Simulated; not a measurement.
# Ag4Rb4O4, r2SCAN: a self-consistent calculation at fixed positions

Program: an electronic-structure code (development build), plane waves with its own PAW datasets. The cell is a known structure type with other elements put in, at an estimated volume. It was generated, and needn't be a real material.

## Input

Lengths are in Å, energies in eV and positions fractional. Keys for the starting density, mixing and convergence are left out.

```yaml
crystal:
  lattice:
    - [0.0, 0.0, 6.051956]
    - [5.026949, -5.026949, 3.025978]
    - [5.026949, 5.026949, -3.025978]
  atoms:
    - { symbol: Ag, position: [0.397, 0.206, 0.5] }
    - { symbol: Ag, position: [0.397, 0.5, 0.794] }
    - { symbol: Ag, position: [0.103, 0.794, 0.5] }
    - { symbol: Ag, position: [0.103, 0.5, 0.206] }
    - { symbol: Rb, position: [0.749, 0.188, 0.186] }
    - { symbol: Rb, position: [0.063, 0.186, 0.812] }
    - { symbol: Rb, position: [0.751, 0.812, 0.814] }
    - { symbol: Rb, position: [0.437, 0.814, 0.188] }
    - { symbol: O, position: [0.248, 0.193, 0.189] }
    - { symbol: O, position: [0.559, 0.189, 0.807] }
    - { symbol: O, position: [0.252, 0.807, 0.811] }
    - { symbol: O, position: [0.941, 0.811, 0.193] }
kpoints:
  mp_grid: { grid: [4, 3, 3], shift: [0.0, 0.5, 0.5] }
magnetization:
  spin_polarized: false
scf:
  occupations: { method: fermi_dirac }
  lower_state_search: "off"
hamiltonian:
  pseudopotentials: { kind: paw }
  xc: r2scan
basis:
  ecutwfc: 500
```

## Result

- Free energy: -45801.0098 eV per cell, -3816.7508 eV per atom (its zero depends on the PAW datasets)
- Energy extrapolated to zero smearing: -45801.0097 eV per cell
- Valence electrons: 136
- k-points at the start of the run: 19
- Spin: not polarised

Electrons near each atom are the smooth valence density's integral over a sphere (radii in Å: Ag 1.40, Rb 1.40, O 0.95). The spheres may overlap, only waves up to 11 Å⁻¹ are summed, and the values aren't ionic charges.

| Atom | Electrons |
|---|---|
| Ag 1 | 18.01 |
| Ag 2 | 18.01 |
| Ag 3 | 18.01 |
| Ag 4 | 18.01 |
| Rb 5 | 7.49 |
| Rb 6 | 7.49 |
| Rb 7 | 7.49 |
| Rb 8 | 7.49 |
| O 9 | 5.54 |
| O 10 | 5.54 |
| O 11 | 5.54 |
| O 12 | 5.54 |

Long-wave Fourier components of the smooth valence density, as the integral over the cell of the density times exp(-iG·r), in electrons:

| h k l | d, Å | Re | Im |
|---|---|---|---|
| 0 0 1 | 7.109 | -5.11 | 0.00 |
| 0 1 0 | 7.109 | -5.11 | 0.00 |
| 1 0 0 | 5.185 | 0.00 | -38.6 |
| 1 0 -1 | 5.185 | 0.00 | 38.6 |
| 1 1 0 | 5.185 | 0.00 | 38.6 |
| 1 1 -1 | 5.185 | 0.00 | -38.6 |
| 0 1 1 | 5.027 | -10.9 | 0.00 |
| 0 1 -1 | 5.027 | -10.9 | 0.00 |
| 1 0 1 | 3.609 | 0.00 | -9.31 |
| 1 0 -2 | 3.609 | 0.00 | 9.00 |
| 1 1 1 | 3.609 | 0.00 | 9.00 |
| 1 1 -2 | 3.609 | 0.00 | -9.31 |
| 1 2 0 | 3.609 | 0.00 | 9.31 |
| 1 2 -1 | 3.609 | 0.00 | -9.00 |

This state isn't known to be the ground state.
